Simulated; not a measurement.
# La7Ga, PBE: a self-consistent calculation at fixed positions

Program: an electronic-structure code (development build), plane waves with its own PAW datasets. The cell is a crystal's, with a point defect. It was generated, and needn't be a real material.

## Input

Lengths are in Å, energies in eV and positions fractional. Keys for the starting density, mixing and convergence are left out.

```yaml
crystal:
  lattice:
    - [-2.543085, 5.102984, 2.577259]
    - [4.732799, -0.068918, 4.938982]
    - [5.080405, 5.308364, -0.416524]
  atoms:
    - { symbol: La, position: [0.981797, 0.999059, 0.981357] }
    - { symbol: La, position: [0.016898, 0.015545, 0.478573] }
    - { symbol: La, position: [0.017423, 0.50659, 0.988747] }
    - { symbol: La, position: [0.997044, 0.5139, 0.498719] }
    - { symbol: Ga, position: [0.531454, 0.756832, 0.005713] }
    - { symbol: La, position: [0.513884, 0.754736, 0.517891] }
    - { symbol: La, position: [0.5156, 0.253437, 0.02206] }
    - { symbol: La, position: [0.49522, 0.244947, 0.481914] }
kpoints:
  mp_grid: { grid: [3, 3, 3], shift: [0.5, 0.5, 0.5] }
magnetization:
  spin_polarized: false
scf:
  occupations: { method: fermi_dirac }
  lower_state_search: "off"
hamiltonian:
  pseudopotentials: { kind: paw }
  xc: pbe
basis:
  ecutwfc: 420
```

## Result

- Free energy: -47534.0004 eV per cell, -5941.7500 eV per atom (its zero depends on the PAW datasets)
- Energy extrapolated to zero smearing: -47533.8172 eV per cell
- Valence electrons: 90
- k-points at the start of the run: 14
- Spin: not polarised

Electrons near each atom are the smooth valence density's integral over a sphere (radii in Å: La 1.40, Ga 1.40). The spheres may overlap, only waves up to 11 Å⁻¹ are summed, and the values aren't ionic charges.

| Atom | Electrons |
|---|---|
| La 1 | 8.30 |
| La 2 | 8.36 |
| La 3 | 8.30 |
| La 4 | 8.32 |
| Ga 5 | 11.76 |
| La 6 | 8.33 |
| La 7 | 8.29 |
| La 8 | 8.34 |

Long-wave Fourier components of the smooth valence density, as its integral over the cell times exp(-iG·r), in electrons:

| h k l | d, Å | Re | Im |
|---|---|---|---|
| 0 0 1 | 6.316 | 3.29 | -1.24 |
| 0 1 0 | 6.124 | 0.86 | 3.69 |
| 1 0 0 | 5.946 | -3.29 | 2.91 |
| 0 1 1 | 5.904 | -2.86 | 3.35 |
| 1 0 1 | 5.214 | -3.68 | 5.09 |
| 1 1 1 | 4.581 | 1.36 | -1.79 |
| 1 -1 0 | 4.578 | 1.54 | 4.46 |
| 1 1 0 | 4.010 | -2.94 | -3.41 |
| 1 -1 -1 | 3.884 | 2.63 | 6.68 |
| 1 0 -1 | 3.782 | -4.48 | 1.36 |
| 0 1 -1 | 3.657 | 1.68 | 5.55 |
| 1 -1 1 | 3.552 | -0.80 | 5.89 |
| 0 1 2 | 3.517 | 2.07 | 6.98 |
| 1 1 2 | 3.466 | -4.51 | -2.37 |

This state isn't known to be the ground state.
